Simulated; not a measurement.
# Sr6H6Br6, PBE: a self-consistent calculation at fixed positions

Program: an electronic-structure code (development build), plane waves with its own PAW datasets. The cell is a slab in vacuum. It was generated, and needn't be a real material.

## Input

Lengths are in Å, energies in eV and positions fractional. Keys for the starting density, mixing and convergence are left out.

```yaml
crystal:
  lattice:
    - [4.171717, 0.0, 0.0]
    - [0.123452, -4.370612, 0.0]
    - [0.0, 0.0, 36.85729084]
  atoms:
    - { symbol: Sr, position: [0.495205, 0.991717, 0.24013019] }
    - { symbol: Sr, position: [0.556449, 0.964594, 0.44622896] }
    - { symbol: Sr, position: [0.623763, 0.942902, 0.65060852] }
    - { symbol: Sr, position: [0.063932, 0.498984, 0.38481712] }
    - { symbol: Sr, position: [0.110153, 0.443648, 0.58648997] }
    - { symbol: Sr, position: [0.136353, 0.416501, 0.79159773] }
    - { symbol: H, position: [0.00066, 0.007876, 0.20840227] }
    - { symbol: H, position: [0.042474, 0.973157, 0.41518994] }
    - { symbol: H, position: [0.101778, 0.940205, 0.61837156] }
    - { symbol: H, position: [0.504502, 0.486295, 0.20895147] }
    - { symbol: H, position: [0.566979, 0.467561, 0.41363402] }
    - { symbol: H, position: [0.605655, 0.442158, 0.61702606] }
    - { symbol: Br, position: [0.534948, 0.965459, 0.35077016] }
    - { symbol: Br, position: [0.566611, 0.952737, 0.55645768] }
    - { symbol: Br, position: [0.636567, 0.936569, 0.75885435] }
    - { symbol: Br, position: [0.027267, 0.494135, 0.27298882] }
    - { symbol: Br, position: [0.065661, 0.459576, 0.47889026] }
    - { symbol: Br, position: [0.126103, 0.433871, 0.68329863] }
kpoints:
  mp_grid: { grid: [4, 4, 1], shift: [0.5, 0.0, 0.0] }
magnetization:
  spin_polarized: false
scf:
  occupations: { method: fermi_dirac }
hamiltonian:
  pseudopotentials: { kind: paw }
  xc: pbe
basis:
  ecutwfc: 420
efield:
  axis: 3
  dipole_correction: true
```

## Result

- Free energy: -38079.1648 eV per cell, -2115.5092 eV per atom (its zero depends on the PAW datasets)
- Energy extrapolated to zero smearing: -38079.0534 eV per cell
- Valence electrons: 108
- k-points at the start of the run: 8
- Spin: not polarised

Electrons near each atom are the smooth valence density's integral over a sphere (radii in Å: Sr 1.40, H 0.66, Br 1.40). The spheres may overlap, only waves up to 11 Å⁻¹ are summed, and the values aren't ionic charges.

| Atom | Electrons |
|---|---|
| Sr 1 | 7.99 |
| Sr 2 | 8.03 |
| Sr 3 | 8.02 |
| Sr 4 | 8.04 |
| Sr 5 | 8.03 |
| Sr 6 | 7.93 |
| H 7 | 0.57 |
| H 8 | 0.68 |
| H 9 | 0.67 |
| H 10 | 0.55 |
| H 11 | 0.68 |
| H 12 | 0.67 |
| Br 13 | 6.10 |
| Br 14 | 6.12 |
| Br 15 | 6.09 |
| Br 16 | 6.08 |
| Br 17 | 6.11 |
| Br 18 | 6.11 |

Long-wave Fourier components of the smooth valence density, as the integral over the cell of the density times exp(-iG·r), in electrons:

| h k l | d, Å | Re | Im |
|---|---|---|---|
| 0 0 1 | 36.857 | -51.6 | 3.66 |
| 0 0 2 | 18.429 | -16.6 | 1.78 |
| 0 0 3 | 12.286 | 6.39 | -1.37 |
| 0 0 4 | 9.214 | 4.14 | 1.21 |
| 0 0 5 | 7.372 | 21.0 | -11.2 |
| 0 0 6 | 6.143 | -16.6 | 8.55 |
| 0 0 7 | 5.265 | -10.0 | 7.64 |
| 0 0 8 | 4.607 | 3.18 | -2.85 |
| 0 1 0 | 4.371 | 0.56 | -0.64 |
| 0 1 1 | 4.340 | 2.75 | -5.62 |
| 0 1 -1 | 4.340 | -3.21 | 2.89 |
| 0 1 2 | 4.253 | -1.83 | -2.61 |
| 0 1 -2 | 4.253 | -1.00 | 4.84 |
| 1 0 0 | 4.170 | -1.56 | -4.10 |

This state isn't known to be the ground state.
